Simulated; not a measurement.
# Pd2Se2Sb2, a composed functional: a self-consistent calculation at fixed positions

Program: an electronic-structure code (development build), plane waves with its own PAW datasets. The cell is a known structure type with other elements put in, then strained and with its atoms displaced. It was generated, and needn't be a real material.

## Input

Lengths are in Å, energies in eV and positions fractional. Keys for the starting density, mixing and convergence are left out.

```yaml
crystal:
  lattice:
    - [2.246255, 4.055702, 0.166702]
    - [-2.092188, 3.966751, 0.034693]
    - [0.245709, 0.216424, 8.077059]
  atoms:
    - { symbol: Pd, position: [0.044151, 0.01087, 0.993221] }
    - { symbol: Pd, position: [0.01896, 0.001826, 0.490996] }
    - { symbol: Se, position: [0.330142, 0.358178, 0.239002] }
    - { symbol: Se, position: [0.703498, 0.662618, 0.736129] }
    - { symbol: Sb, position: [0.345237, 0.298685, 0.729854] }
    - { symbol: Sb, position: [0.649163, 0.650958, 0.255355] }
kpoints:
  mp_grid: { grid: [5, 5, 3], shift: [0.0, 0.5, 0.5] }
magnetization:
  spin_polarized: false
scf:
  occupations: { method: fermi_dirac, width: 0.0529 }
  lower_state_search: "off"
hamiltonian:
  pseudopotentials: { kind: paw }
  xc:
    exchange: { pbe: { weight: 1.0, kappa: 0.781, mu: 0.1062 } }
    correlation: { pbe: { weight: 1.0, beta: 0.09 } }
basis:
  ecutwfc: 420
```

## Result

- Free energy: -37301.6584 eV per cell, -6216.9431 eV per atom (its zero depends on the PAW datasets)
- Energy extrapolated to zero smearing: -37301.6367 eV per cell
- Valence electrons: 98
- k-points at the start of the run: 38
- Spin: not polarised

Electrons near each atom are the smooth valence density's integral over a sphere (radii in Å: Pd 1.40, Se 1.40, Sb 1.40). The spheres may overlap, only waves up to 11 Å⁻¹ are summed, and the values aren't ionic charges.

| Atom | Electrons |
|---|---|
| Pd 1 | 16.95 |
| Pd 2 | 17.01 |
| Se 3 | 15.01 |
| Se 4 | 15.09 |
| Sb 5 | 13.13 |
| Sb 6 | 13.07 |

Long-wave Fourier components of the smooth valence density, as its integral over the cell times exp(-iG·r), in electrons:

| h k l | d, Å | Re | Im |
|---|---|---|---|
| 0 0 1 | 8.058 | -2.44 | -0.36 |
| 0 0 2 | 4.029 | -18.1 | -3.11 |
| 1 1 0 | 4.005 | 3.83 | -6.08 |
| 1 0 0 | 3.870 | 5.06 | -4.62 |
| 0 1 0 | 3.751 | 3.72 | -1.63 |
| 1 1 1 | 3.660 | 3.24 | -8.69 |
| 1 0 1 | 3.599 | -5.08 | -0.55 |
| 1 1 -1 | 3.517 | -2.10 | 4.78 |
| 0 1 -1 | 3.438 | 2.46 | -5.16 |
| 1 0 -1 | 3.388 | 5.92 | -5.27 |
| 0 1 1 | 3.365 | -1.38 | 2.47 |
| 1 1 2 | 2.914 | 43.3 | -0.60 |
| 1 0 2 | 2.905 | 38.5 | -1.00 |
| 0 1 -2 | 2.784 | 42.5 | -4.99 |

This state isn't known to be the ground state.
